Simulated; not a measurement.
# TlAlF4, a composed functional: a self-consistent calculation at fixed positions

Program: an electronic-structure code (development build), plane waves with its own PAW datasets. The cell matches entry 1000222 of the Crystallography Open Database, at 0.986 times its volume per atom.

## Input

Lengths are in Å, energies in eV and positions fractional. Keys for the starting density, mixing and convergence are left out.

```yaml
crystal:
  lattice:
    - [3.63203002, 0.0, 0.0]
    - [0.0, 3.63203002, 0.0]
    - [0.0, 0.0, 6.38352267]
  atoms:
    - { symbol: Tl, position: [0.5, 0.5, 0.5] }
    - { symbol: Al, position: [0.0, 0.0, 0.0] }
    - { symbol: F, position: [0.5, 0.0, 0.0] }
    - { symbol: F, position: [0.0, 0.5, 0.0] }
    - { symbol: F, position: [0.0, 0.0, 0.2737] }
    - { symbol: F, position: [0.0, 0.0, 0.7263] }
kpoints:
  mp_grid: { grid: [3, 3, 2], shift: [0, 0, 0] }
magnetization:
  spin_polarized: false
scf:
  occupations: { method: fermi_dirac }
hamiltonian:
  pseudopotentials: { kind: paw }
  xc:
    exchange: hjs_pbesol
    correlation: pbesol
    exx: { coeff: 0.244, omega: 0.165 }
basis:
  ecutwfc: 420
```

## Result

The hybrid ran on the mesh above. Its free energy and density were then corrected to a 5×5×3 mesh, by adding the change that a PBEsol run showed between the two meshes.

- Free energy: -15082.5198 eV per cell, -2513.7533 eV per atom (its zero depends on the PAW datasets)
- Valence electrons: 44
- k-points at the start of the run: 6
- Spin: not polarised

Electrons near each atom are the smooth valence density's integral over a sphere (radii in Å: Tl 1.40, Al 1.40, F 0.96). The spheres may overlap, only waves up to 11 Å⁻¹ are summed, and the values aren't ionic charges.

| Atom | Electrons |
|---|---|
| Tl 1 | 11.07 |
| Al 2 | 4.94 |
| F 3 | 6.85 |
| F 4 | 6.85 |
| F 5 | 6.79 |
| F 6 | 6.79 |

Long-wave Fourier components of the smooth valence density, as its integral over the cell times exp(-iG·r), in electrons:

| h k l | d, Å | Re | Im |
|---|---|---|---|
| 0 0 1 | 6.383 | 2.36 | 0.00 |
| 0 1 0 | 3.632 | 4.60 | 0.00 |
| 1 0 0 | 3.632 | 4.60 | 0.00 |
| 0 0 2 | 3.192 | 8.29 | 0.00 |
| 0 1 1 | 3.157 | 6.07 | 0.00 |
| 0 1 -1 | 3.157 | 6.07 | 0.00 |
| 1 0 1 | 3.157 | 6.07 | 0.00 |
| 1 0 -1 | 3.157 | 6.07 | 0.00 |
| 1 1 0 | 2.568 | 5.96 | 0.00 |
| 1 -1 0 | 2.568 | 5.96 | 0.00 |
| 0 1 2 | 2.397 | -14.4 | 0.00 |
| 0 1 -2 | 2.397 | -14.4 | 0.00 |
| 1 0 2 | 2.397 | -14.4 | 0.00 |
| 1 0 -2 | 2.397 | -14.4 | 0.00 |

This state isn't known to be the ground state.
